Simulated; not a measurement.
# H4Pd4Ge2, r2SCAN: a self-consistent calculation at fixed positions

Program: an electronic-structure code (development build), plane waves with its own PAW datasets. The cell is a known structure type with other elements put in, at an estimated volume. It was generated, and needn't be a real material.

## Input

Lengths are in Å, energies in eV and positions fractional. Keys for the starting density, mixing and convergence are left out.

```yaml
crystal:
  lattice:
    - [0.0, 4.819868, 0.0]
    - [4.187734, -2.409934, 0.0]
    - [1.568841, 0.0, -6.445421]
  atoms:
    - { symbol: H, position: [0.49104, 0.70288, 0.64786] }
    - { symbol: H, position: [0.78816, 0.29712, 0.85214] }
    - { symbol: H, position: [0.50896, 0.29712, 0.35214] }
    - { symbol: H, position: [0.21184, 0.70288, 0.14786] }
    - { symbol: Pd, position: [0.2688, 0.26626, 0.99699] }
    - { symbol: Pd, position: [0.00254, 0.73374, 0.50301] }
    - { symbol: Pd, position: [0.7312, 0.73374, 0.00301] }
    - { symbol: Pd, position: [0.99746, 0.26626, 0.49699] }
    - { symbol: Ge, position: [0.1345, 0.0, 0.75] }
    - { symbol: Ge, position: [0.8655, 0.0, 0.25] }
kpoints:
  mp_grid: { grid: [4, 5, 3], shift: [0.5, 0.0, 0.0] }
magnetization:
  spin_polarized: false
scf:
  occupations: { method: cold, width: 0.1377 }
  lower_state_search: "off"
hamiltonian:
  pseudopotentials: { kind: paw }
  xc: r2scan
basis:
  ecutwfc: 500
```

## Result

- Free energy: -36601.9608 eV per cell, -3660.1961 eV per atom (its zero depends on the PAW datasets)
- Energy extrapolated to zero smearing: -36601.9649 eV per cell
- Valence electrons: 104
- k-points at the start of the run: 30
- Spin: not polarised

Electrons near each atom are the smooth valence density's integral over a sphere (radii in Å: H 0.66, Pd 1.40, Ge 1.40). The spheres may overlap, only waves up to 11 Å⁻¹ are summed, and the values aren't ionic charges.

| Atom | Electrons |
|---|---|
| H 1 | 0.50 |
| H 2 | 0.50 |
| H 3 | 0.50 |
| H 4 | 0.50 |
| Pd 5 | 17.80 |
| Pd 6 | 17.80 |
| Pd 7 | 17.80 |
| Pd 8 | 17.80 |
| Ge 9 | 13.93 |
| Ge 10 | 13.93 |

Long-wave Fourier components of the smooth valence density, as its integral over the cell times exp(-iG·r), in electrons:

| h k l | d, Å | Re | Im |
|---|---|---|---|
| 1 0 0 | 4.147 | 38.7 | 0.00 |
| 1 -1 0 | 4.147 | 38.7 | 0.00 |
| 0 1 0 | 4.069 | 15.7 | 0.00 |
| 1 0 1 | 3.696 | -13.3 | 0.00 |
| 1 -1 -1 | 3.696 | 13.3 | 0.00 |
| 1 0 -1 | 3.311 | -41.4 | 0.00 |
| 1 -1 1 | 3.311 | 41.4 | 0.00 |
| 0 0 2 | 3.223 | 28.4 | 0.00 |
| 0 1 2 | 2.879 | -18.8 | 0.00 |
| 1 0 2 | 2.708 | 6.79 | 0.00 |
| 1 -1 -2 | 2.708 | 6.79 | 0.00 |
| 2 -1 0 | 2.410 | -7.10 | 0.00 |
| 1 -1 2 | 2.408 | 6.13 | 0.00 |
| 1 0 -2 | 2.408 | 6.13 | 0.00 |

This state isn't known to be the ground state.
